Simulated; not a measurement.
# Ni2P2, PBE: a self-consistent calculation at fixed positions

Program: an electronic-structure code (development build), plane waves with its own PAW datasets. The cell is a known structure type with other elements put in, at an estimated volume. It was generated, and needn't be a real material.

## Input

Lengths are in Å, energies in eV and positions fractional. Keys for the starting density, mixing and convergence are left out.

```yaml
crystal:
  lattice:
    - [4.94074037, 2.47037018, 2.47037018]
    - [2.47037018, 4.94074037, 2.47037018]
    - [2.47037018, 2.47037018, 4.94074037]
  atoms:
    - { symbol: Ni, position: [0.0, 0.0, 0.0], spin: 3.0 }
    - { symbol: Ni, position: [0.5, 0.5, 0.5], spin: 3.0 }
    - { symbol: P, position: [0.25, 0.25, 0.25] }
    - { symbol: P, position: [0.75, 0.75, 0.75] }
kpoints:
  mp_grid: { grid: [6, 6, 6], shift: [0.0, 0.0, 0.0] }
magnetization:
  spin_polarized: true
scf:
  occupations: { method: fermi_dirac, width: 0.0134 }
hamiltonian:
  pseudopotentials: { kind: paw }
  xc: pbe
basis:
  ecutwfc: 420
```

## Result

- Free energy: -13190.8061 eV per cell, -3297.7015 eV per atom (its zero depends on the PAW datasets)
- Energy extrapolated to zero smearing: -13190.8055 eV per cell
- Valence electrons: 46
- k-points at the start of the run: 32
- Spin: collinear, with every site's spin moment under 0.01 μB

Electrons near each atom are the smooth valence density's integral over a sphere (radii in Å: Ni 1.38, P 1.39). The spheres may overlap, only waves up to 11 Å⁻¹ are summed, and the values aren't ionic charges.

| Atom | Electrons |
|---|---|
| Ni 1 | 17.53 |
| Ni 2 | 17.53 |
| P 3 | 4.49 |
| P 4 | 4.49 |

Long-wave Fourier components of the smooth valence density, as the integral over the cell of the density times exp(-iG·r), in electrons:

| h k l | d, Å | Re | Im |
|---|---|---|---|
| 0 1 1 | 2.853 | 23.4 | 0.00 |
| 1 0 1 | 2.853 | 23.4 | 0.00 |
| 1 1 0 | 2.853 | 23.4 | 0.00 |
| 2 2 2 | 2.853 | 23.4 | 0.00 |
| 1 1 2 | 2.470 | 26.3 | 0.00 |
| 1 2 1 | 2.470 | 26.3 | 0.00 |
| 2 1 1 | 2.470 | 26.3 | 0.00 |
| 0 1 -1 | 1.747 | 18.6 | 0.00 |
| 1 0 -1 | 1.747 | 18.6 | 0.00 |
| 1 -1 0 | 1.747 | 18.6 | 0.00 |
| 3 2 3 | 1.747 | 18.6 | 0.00 |
| 2 3 3 | 1.747 | 18.6 | 0.00 |
| 3 3 2 | 1.747 | 18.6 | 0.00 |
| 0 0 2 | 1.490 | 15.9 | 0.00 |

This state isn't known to be the ground state.
